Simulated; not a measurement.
# Li2Ti2Cu2O8, PBE +U: a self-consistent calculation at fixed positions

Program: an electronic-structure code (development build), plane waves with its own PAW datasets. The cell is a known structure type with other elements put in, at an estimated volume. It was generated, and needn't be a real material.

## Input

Lengths are in Å, energies in eV and positions fractional. Keys for the starting density, mixing and convergence are left out.

```yaml
crystal:
  lattice:
    - [2.91072989, 4.41447171, 0.0]
    - [2.91072989, -4.41447171, 0.0]
    - [0.0, 0.0, -6.42632891]
  atoms:
    - { symbol: Li, position: [0.6637, 0.3363, 0.75], spin: 0.0 }
    - { symbol: Li, position: [0.3363, 0.6637, 0.25], spin: 0.0 }
    - { symbol: Ti, position: [0.0, 0.0, 0.0], spin: 1.0 }
    - { symbol: Ti, position: [0.0, 0.0, 0.5], spin: 1.0 }
    - { symbol: Cu, position: [0.35663, 0.64337, 0.75], spin: 1.0 }
    - { symbol: Cu, position: [0.64337, 0.35663, 0.25], spin: 1.0 }
    - { symbol: O, position: [0.72025, 0.76075, 0.75], spin: 0.0 }
    - { symbol: O, position: [0.27975, 0.23925, 0.25], spin: 0.0 }
    - { symbol: O, position: [0.76075, 0.72025, 0.25], spin: 0.0 }
    - { symbol: O, position: [0.23925, 0.27975, 0.75], spin: 0.0 }
    - { symbol: O, position: [0.246, 0.754, 0.96772], spin: 0.0 }
    - { symbol: O, position: [0.754, 0.246, 0.46772], spin: 0.0 }
    - { symbol: O, position: [0.754, 0.246, 0.03228], spin: 0.0 }
    - { symbol: O, position: [0.246, 0.754, 0.53228], spin: 0.0 }
kpoints:
  mp_grid: { grid: [4, 4, 3], shift: [0.0, 0.0, 0.5] }
magnetization:
  spin_polarized: true
scf:
  occupations: { method: cold, width: 0.0848 }
hamiltonian:
  pseudopotentials: { kind: paw }
  xc: pbe
  hubbard:
    projectors: all-electron-ortho-atomic
    sites:
      - { species: Cu, l: d, u_eff: 3.1 }
      - { species: Ti, l: d, u_eff: 3.41 }
basis:
  ecutwfc: 420
```

## Result

- Free energy: -23190.3266 eV per cell, -1656.4519 eV per atom (its zero depends on the PAW datasets)
- Energy extrapolated to zero smearing: -23190.3265 eV per cell
- Valence electrons: 116
- k-points at the start of the run: 14
- Spin: collinear
- Total spin moment of the cell: about 4.0 μB

Electrons near each atom are the smooth valence density's integral over a sphere (radii in Å: Li 1.40, Ti 1.40, Cu 1.40, O 0.95). The spheres may overlap, only waves up to 11 Å⁻¹ are summed, and the values aren't ionic charges. The spin moments are the program's own, from other spheres that don't overlap.

| Atom | Electrons | Spin moment, μB |
|---|---|---|
| Li 1 | 3.18 | 0.01 |
| Li 2 | 3.18 | 0.01 |
| Ti 3 | 10.54 | -0.10 |
| Ti 4 | 10.54 | -0.10 |
| Cu 5 | 20.78 | 0.77 |
| Cu 6 | 20.78 | 0.77 |
| O 7 | 5.67 | 0.15 |
| O 8 | 5.67 | 0.15 |
| O 9 | 5.67 | 0.15 |
| O 10 | 5.67 | 0.15 |
| O 11 | 5.64 | 0.38 |
| O 12 | 5.64 | 0.38 |
| O 13 | 5.64 | 0.38 |
| O 14 | 5.64 | 0.38 |

Long-wave Fourier components of the smooth valence density, as its integral over the cell times exp(-iG·r), in electrons:

| h k l | d, Å | Re | Im |
|---|---|---|---|
| 0 1 0 | 4.860 | -5.30 | 0.00 |
| 1 0 0 | 4.860 | -5.30 | 0.00 |
| 1 -1 0 | 4.415 | 7.43 | 0.00 |
| 0 1 1 | 3.876 | -25.4 | 0.00 |
| 0 1 -1 | 3.876 | 25.4 | 0.00 |
| 1 0 1 | 3.876 | 25.4 | 0.00 |
| 1 0 -1 | 3.876 | -25.4 | 0.00 |
| 1 -1 1 | 3.639 | -31.2 | 0.00 |
| 1 -1 -1 | 3.639 | 31.2 | 0.00 |
| 0 0 2 | 3.213 | -20.1 | 0.00 |
| 1 1 0 | 2.911 | 45.7 | 0.00 |
| 0 1 2 | 2.680 | 33.0 | 0.00 |
| 0 1 -2 | 2.680 | 33.0 | 0.00 |
| 1 0 2 | 2.680 | 33.0 | 0.00 |

This state isn't known to be the ground state.
